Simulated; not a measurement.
# SbCa2F6, PBE: a self-consistent calculation at fixed positions

Program: an electronic-structure code (development build), plane waves with its own PAW datasets. The cell is a known structure type with other elements put in, then strained and with its atoms displaced. It was generated, and needn't be a real material.

## Input

Lengths are in Å, energies in eV and positions fractional. Keys for the starting density, mixing and convergence are left out.

```yaml
crystal:
  lattice:
    - [-0.095725, 4.02452, 3.992565]
    - [4.03333, -0.030862, 3.927702]
    - [3.89238, 3.818707, 0.110087]
  atoms:
    - { symbol: Sb, position: [0.008945, 0.997708, 0.009225] }
    - { symbol: Ca, position: [0.221571, 0.278264, 0.242336] }
    - { symbol: Ca, position: [0.749783, 0.753323, 0.758326] }
    - { symbol: F, position: [0.76787, 0.217498, 0.220937] }
    - { symbol: F, position: [0.206775, 0.78952, 0.216011] }
    - { symbol: F, position: [0.177717, 0.802243, 0.801668] }
    - { symbol: F, position: [0.767204, 0.211727, 0.809088] }
    - { symbol: F, position: [0.20217, 0.190003, 0.782968] }
    - { symbol: F, position: [0.77049, 0.795912, 0.219224] }
kpoints:
  mp_grid: { grid: [4, 4, 4], shift: [0.5, 0.5, 0.5] }
magnetization:
  spin_polarized: false
scf:
  occupations: { method: fermi_dirac }
  lower_state_search: "off"
hamiltonian:
  pseudopotentials: { kind: paw }
  xc: pbe
basis:
  ecutwfc: 420
```

## Result

- Free energy: -14953.9305 eV per cell, -1661.5478 eV per atom (its zero depends on the PAW datasets)
- Energy extrapolated to zero smearing: -14953.8464 eV per cell
- Valence electrons: 77
- k-points at the start of the run: 32
- Spin: not polarised

Electrons near each atom are the smooth valence density's integral over a sphere (radii in Å: Sb 1.40, Ca 1.40, F 0.96). The spheres may overlap, only waves up to 11 Å⁻¹ are summed, and the values aren't ionic charges.

| Atom | Electrons |
|---|---|
| Sb 1 | 19.49 |
| Ca 2 | 8.54 |
| Ca 3 | 8.53 |
| F 4 | 6.90 |
| F 5 | 7.06 |
| F 6 | 7.04 |
| F 7 | 6.90 |
| F 8 | 7.21 |
| F 9 | 6.92 |

Long-wave Fourier components of the smooth valence density, as its integral over the cell times exp(-iG·r), in electrons:

| h k l | d, Å | Re | Im |
|---|---|---|---|
| 1 0 0 | 4.701 | 21.3 | 0.54 |
| 0 1 0 | 4.596 | 20.5 | 0.22 |
| 1 1 1 | 4.555 | 20.4 | -0.50 |
| 0 0 1 | 4.385 | 20.9 | -1.18 |
| 0 1 1 | 4.005 | 10.5 | 1.73 |
| 1 0 1 | 3.929 | 10.3 | -0.25 |
| 1 1 0 | 3.902 | 10.6 | 0.61 |
| 1 -1 0 | 2.893 | 11.2 | -1.03 |
| 2 1 1 | 2.833 | 10.8 | -0.92 |
| 1 2 1 | 2.814 | 12.2 | -3.06 |
| 1 0 -1 | 2.776 | 10.8 | -0.39 |
| 1 1 2 | 2.724 | 10.6 | 0.78 |
| 0 1 -1 | 2.708 | 10.9 | -1.43 |
| 1 -1 -1 | 2.447 | 1.84 | -2.04 |

This state isn't known to be the ground state.
